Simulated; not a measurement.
# B6Cr2Th, RPBE: a self-consistent calculation at fixed positions

Program: an electronic-structure code (development build), plane waves with its own PAW datasets. The cell is strained, with displaced atoms. It was generated, and needn't be a real material.

## Input

Lengths are in Å, energies in eV and positions fractional. Keys for the starting density, mixing and convergence are left out.

```yaml
crystal:
  lattice:
    - [-1.543793, 3.228217, 4.029991]
    - [3.228439, 0.067437, 4.0e-05]
    - [1.68454, 3.351657, -4.074122]
  atoms:
    - { symbol: B, position: [0.513282, 0.240552, 0.975315] }
    - { symbol: B, position: [0.039884, 0.266727, 0.445974] }
    - { symbol: B, position: [0.465139, 0.753185, 0.048571] }
    - { symbol: B, position: [0.933286, 0.707111, 0.553135] }
    - { symbol: Cr, position: [0.331661, 0.864927, 0.66139] }
    - { symbol: Cr, position: [0.668147, 0.108418, 0.360542] }
    - { symbol: Th, position: [0.980839, 0.962919, 0.002004] }
    - { symbol: B, position: [0.661236, 0.501484, 0.677055] }
    - { symbol: B, position: [0.334169, 0.429952, 0.321138] }
kpoints:
  mp_grid: { grid: [4, 6, 4], shift: [0.5, 0.5, 0.0] }
magnetization:
  spin_polarized: false
scf:
  occupations: { method: fermi_dirac }
  lower_state_search: "off"
hamiltonian:
  pseudopotentials: { kind: paw }
  xc: rpbe
basis:
  ecutwfc: 420
```

## Result

- Free energy: -20960.3354 eV per cell, -2328.9262 eV per atom (its zero depends on the PAW datasets)
- Energy extrapolated to zero smearing: -20960.2749 eV per cell
- Valence electrons: 58
- k-points at the start of the run: 48
- Spin: not polarised

Electrons near each atom are the smooth valence density's integral over a sphere (radii in Å: B 1.15, Cr 1.40, Th 1.40). The spheres may overlap, only waves up to 11 Å⁻¹ are summed, and the values aren't ionic charges.

| Atom | Electrons |
|---|---|
| B 1 | 3.55 |
| B 2 | 3.48 |
| B 3 | 3.66 |
| B 4 | 3.53 |
| Cr 5 | 14.16 |
| Cr 6 | 14.43 |
| Th 7 | 8.83 |
| B 8 | 3.20 |
| B 9 | 3.14 |

Long-wave Fourier components of the smooth valence density, as the integral over the cell of the density times exp(-iG·r), in electrons:

| h k l | d, Å | Re | Im |
|---|---|---|---|
| 0 0 1 | 5.140 | -7.97 | 0.51 |
| 1 0 0 | 5.072 | -6.50 | 1.00 |
| 1 0 -1 | 4.052 | -5.84 | -0.57 |
| 1 0 1 | 3.288 | 16.2 | -1.16 |
| 0 1 0 | 2.998 | 14.3 | 1.42 |
| 1 -1 -1 | 2.997 | 4.70 | -0.07 |
| 0 1 1 | 2.946 | -13.9 | 0.60 |
| 1 -1 0 | 2.849 | -12.4 | 0.69 |
| 0 0 2 | 2.570 | -0.30 | 0.36 |
| 2 0 0 | 2.536 | -3.51 | 1.16 |
| 1 0 -2 | 2.511 | 17.0 | 2.27 |
| 2 0 -1 | 2.487 | 17.9 | 1.90 |
| 1 -1 -2 | 2.389 | 11.7 | 0.03 |
| 1 1 0 | 2.376 | 5.58 | 1.02 |

This state isn't known to be the ground state. Spin polarisation was switched off, and a magnetic state may lie much lower.
